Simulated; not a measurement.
# C8Be6Rh2, r2SCAN: a self-consistent calculation at fixed positions

Program: an electronic-structure code (development build), plane waves with its own PAW datasets. The cell is a known structure type with other elements put in, at an estimated volume. It was generated, and needn't be a real material.

## Input

Lengths are in Å, energies in eV and positions fractional. Keys for the starting density, mixing and convergence are left out.

```yaml
crystal:
  lattice:
    - [4.887863, 0.0, 0.0]
    - [2.443932, -5.348064, 0.0]
    - [1.353839, 0.0, -4.696628]
  atoms:
    - { symbol: C, position: [0.2888, 0.2596, 0.9222] }
    - { symbol: C, position: [0.4516, 0.2596, 0.0778] }
    - { symbol: C, position: [0.7112, 0.7404, 0.0778] }
    - { symbol: C, position: [0.5484, 0.7404, 0.9222] }
    - { symbol: Be, position: [0.3101, 0.3798, 0.5] }
    - { symbol: Be, position: [0.6899, 0.6202, 0.5] }
    - { symbol: Be, position: [0.7575, 0.0, 0.7575] }
    - { symbol: Be, position: [0.2425, 0.0, 0.2425] }
    - { symbol: C, position: [0.0494, 0.742, 0.4205] }
    - { symbol: C, position: [0.2086, 0.742, 0.5795] }
    - { symbol: C, position: [0.9506, 0.258, 0.5795] }
    - { symbol: C, position: [0.7914, 0.258, 0.4205] }
    - { symbol: Rh, position: [0.26674, 0.0, 0.73315] }
    - { symbol: Rh, position: [0.73326, 0.0, 0.26685] }
    - { symbol: Be, position: [0.18895, 0.6221, 0.0] }
    - { symbol: Be, position: [0.81105, 0.3779, 0.0] }
kpoints:
  mp_grid: { grid: [4, 4, 4], shift: [0.0, 0.5, 0.0] }
magnetization:
  spin_polarized: false
scf:
  occupations: { method: fermi_dirac }
  lower_state_search: "off"
hamiltonian:
  pseudopotentials: { kind: paw }
  xc: r2scan
basis:
  ecutwfc: 500
```

## Result

- Free energy: -15390.9463 eV per cell, -961.9341 eV per atom (its zero depends on the PAW datasets)
- Energy extrapolated to zero smearing: -15390.8955 eV per cell
- Valence electrons: 78
- k-points at the start of the run: 22
- Spin: not polarised

Electrons near each atom are the smooth valence density's integral over a sphere (radii in Å: C 1.06, Be 1.31, Rh 1.40). The spheres may overlap, only waves up to 11 Å⁻¹ are summed, and the values aren't ionic charges.

| Atom | Electrons |
|---|---|
| C 1 | 4.71 |
| C 2 | 4.71 |
| C 3 | 4.71 |
| C 4 | 4.71 |
| Be 5 | 2.31 |
| Be 6 | 2.31 |
| Be 7 | 2.51 |
| Be 8 | 2.51 |
| C 9 | 4.72 |
| C 10 | 4.72 |
| C 11 | 4.72 |
| C 12 | 4.72 |
| Rh 13 | 17.69 |
| Rh 14 | 17.69 |
| Be 15 | 2.26 |
| Be 16 | 2.26 |

Long-wave Fourier components of the smooth valence density, as its integral over the cell times exp(-iG·r), in electrons:

| h k l | d, Å | Re | Im |
|---|---|---|---|
| 0 1 0 | 5.348 | 26.3 | 0.00 |
| 0 0 1 | 4.697 | -2.78 | 0.00 |
| 1 0 0 | 4.300 | -2.64 | 0.00 |
| 1 1 0 | 4.300 | -2.64 | 0.00 |
| 1 0 1 | 3.669 | 16.1 | 0.00 |
| 1 1 1 | 3.669 | 16.1 | 0.00 |
| 0 1 1 | 3.529 | -2.58 | 0.00 |
| 0 1 -1 | 3.529 | -2.58 | 0.00 |
| 1 2 0 | 2.840 | -2.07 | 0.00 |
| 1 -1 0 | 2.840 | -2.07 | 0.00 |
| 1 0 -1 | 2.834 | -30.7 | 0.00 |
| 1 1 -1 | 2.834 | -30.7 | 0.00 |
| 0 2 0 | 2.674 | 3.49 | 0.00 |
| 1 2 1 | 2.633 | 24.0 | 0.00 |

This state isn't known to be the ground state.
